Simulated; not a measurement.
# Hg2Cs4Se4, Hartree-Fock: a self-consistent calculation at fixed positions

Program: an electronic-structure code (development build), plane waves with its own PAW datasets. The cell is strained, with displaced atoms. It was generated, and needn't be a real material.

## Input

Lengths are in Å, energies in eV and positions fractional. Keys for the starting density, mixing and convergence are left out.

```yaml
crystal:
  lattice:
    - [8.288697, -0.265634, 0.156837]
    - [-0.335258, 10.32205, 0.123012]
    - [0.090275, 0.056101, 4.754467]
  atoms:
    - { symbol: Hg, position: [0.497954, 0.495609, 0.010997] }
    - { symbol: Hg, position: [0.990214, 0.0017, 0.016526] }
    - { symbol: Cs, position: [0.401582, 0.821445, 0.527673] }
    - { symbol: Cs, position: [0.574751, 0.164825, 0.473383] }
    - { symbol: Cs, position: [0.905083, 0.67356, 0.480482] }
    - { symbol: Cs, position: [0.111469, 0.344207, 0.525357] }
    - { symbol: Se, position: [0.222324, 0.591083, 0.024481] }
    - { symbol: Se, position: [0.767793, 0.415439, 0.980431] }
    - { symbol: Se, position: [0.727741, 0.919132, 0.932876] }
    - { symbol: Se, position: [0.261312, 0.100388, 0.024564] }
kpoints:
  mp_grid: { grid: [1, 1, 2], shift: [0, 0, 0] }
magnetization:
  spin_polarized: false
scf:
  occupations: { method: fermi_dirac }
hamiltonian:
  pseudopotentials: { kind: paw }
  xc: hf
basis:
  ecutwfc: 420
```

## Result

The hybrid ran on the mesh above. Its free energy and density were then corrected to a 2×2×4 mesh, by adding the change that a PBE run showed between the two meshes.

- Free energy: -71516.5738 eV per cell, -7151.6574 eV per atom (its zero depends on the PAW datasets)
- Valence electrons: 140
- k-points at the start of the run: 2
- Spin: not polarised

Electrons near each atom are the smooth valence density's integral over a sphere (radii in Å: Hg 1.40, Cs 1.40, Se 1.40). The spheres may overlap, only waves up to 11 Å⁻¹ are summed, and the values aren't ionic charges.

| Atom | Electrons |
|---|---|
| Hg 1 | 18.60 |
| Hg 2 | 18.72 |
| Cs 3 | 6.67 |
| Cs 4 | 6.68 |
| Cs 5 | 6.67 |
| Cs 6 | 6.68 |
| Se 7 | 15.05 |
| Se 8 | 15.06 |
| Se 9 | 15.16 |
| Se 10 | 15.10 |

Long-wave Fourier components of the smooth valence density, as its integral over the cell times exp(-iG·r), in electrons:

| h k l | d, Å | Re | Im |
|---|---|---|---|
| 0 1 0 | 10.303 | -0.90 | -1.04 |
| 1 0 0 | 8.271 | 0.24 | -0.66 |
| 1 -1 0 | 6.665 | 19.5 | 0.95 |
| 1 1 0 | 6.254 | 16.8 | 3.62 |
| 0 2 0 | 5.152 | 45.7 | -1.36 |
| 0 0 1 | 4.751 | 63.8 | 0.50 |
| 1 -2 0 | 4.507 | 39.4 | 6.85 |
| 0 1 1 | 4.357 | -3.12 | 0.17 |
| 0 1 -1 | 4.273 | 1.37 | -5.08 |
| 1 2 0 | 4.250 | -36.3 | 3.17 |
| 1 0 1 | 4.191 | -7.64 | -0.32 |
| 2 0 0 | 4.136 | -13.5 | -0.70 |
| 1 0 -1 | 4.052 | 10.5 | 1.91 |
| 2 -1 0 | 3.927 | 8.88 | 1.03 |

This state isn't known to be the ground state.
